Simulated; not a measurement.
# CoO3Cl2In2Bi2, a composed functional: a self-consistent calculation at fixed positions

Program: an electronic-structure code (development build), plane waves with its own PAW datasets. The cell is a crystal's, with a point defect. It was generated, and needn't be a real material.

## Input

Lengths are in Å, energies in eV and positions fractional. Keys for the starting density, mixing and convergence are left out.

```yaml
crystal:
  lattice:
    - [7.757291, 0.061482, 0.033068]
    - [0.033543, 4.262583, 0.077589]
    - [-1.212238, 0.101465, 6.046001]
  atoms:
    - { symbol: Co, position: [0.864051, 0.245675, 0.524472] }
    - { symbol: O, position: [0.140836, 0.750536, 0.499799] }
    - { symbol: O, position: [0.405216, 0.263125, 0.568725] }
    - { symbol: O, position: [0.588811, 0.743548, 0.465854] }
    - { symbol: Cl, position: [0.820077, 0.753555, 0.041527] }
    - { symbol: Cl, position: [0.175207, 0.248654, 0.970645] }
    - { symbol: In, position: [0.907046, 0.754149, 0.670609] }
    - { symbol: In, position: [0.086892, 0.241595, 0.33642] }
    - { symbol: Bi, position: [0.586222, 0.242989, 0.311351] }
    - { symbol: Bi, position: [0.393589, 0.730017, 0.69023] }
kpoints:
  mp_grid: { grid: [3, 4, 3], shift: [0.5, 0.0, 0.0] }
magnetization:
  spin_polarized: false
scf:
  occupations: { method: fermi_dirac }
  lower_state_search: "off"
hamiltonian:
  pseudopotentials: { kind: paw }
  xc: { exchange: rpbe, correlation: pbe }
total_charge: -2
basis:
  ecutwfc: 420
```

## Result

- Free energy: -45019.2988 eV per cell, -4501.9299 eV per atom (its zero depends on the PAW datasets)
- Energy extrapolated to zero smearing: -45019.2304 eV per cell
- Valence electrons: 107
- k-points at the start of the run: 19
- Spin: not polarised

Electrons near each atom are the smooth valence density's integral over a sphere (radii in Å: Co 1.39, O 0.95, Cl 1.28, In 1.40, Bi 1.40). The spheres may overlap, only waves up to 11 Å⁻¹ are summed, and the values aren't ionic charges.

| Atom | Electrons |
|---|---|
| Co 1 | 17.48 |
| O 2 | 5.70 |
| O 3 | 5.70 |
| O 4 | 5.65 |
| Cl 5 | 6.32 |
| Cl 6 | 6.31 |
| In 7 | 11.85 |
| In 8 | 11.68 |
| Bi 9 | 13.03 |
| Bi 10 | 12.96 |

Long-wave Fourier components of the smooth valence density, as its integral over the cell times exp(-iG·r), in electrons:

| h k l | d, Å | Re | Im |
|---|---|---|---|
| 1 0 0 | 7.611 | 8.23 | 6.84 |
| 0 0 1 | 6.048 | -40.6 | 3.34 |
| 1 0 -1 | 5.254 | -6.68 | -8.17 |
| 1 0 1 | 4.345 | 2.36 | -5.41 |
| 0 1 0 | 4.260 | -0.15 | -9.65 |
| 2 0 0 | 3.805 | 10.0 | 10.4 |
| 1 1 0 | 3.754 | 4.19 | -4.31 |
| 1 -1 0 | 3.682 | -0.23 | 6.91 |
| 0 1 1 | 3.544 | -24.6 | 7.04 |
| 2 0 -1 | 3.544 | 20.6 | -6.41 |
| 0 1 -1 | 3.425 | 24.4 | 10.3 |
| 1 -1 -1 | 3.336 | 15.8 | -5.91 |
| 1 1 -1 | 3.283 | -16.1 | 2.60 |
| 1 1 1 | 3.103 | -15.6 | 7.77 |

This state isn't known to be the ground state.
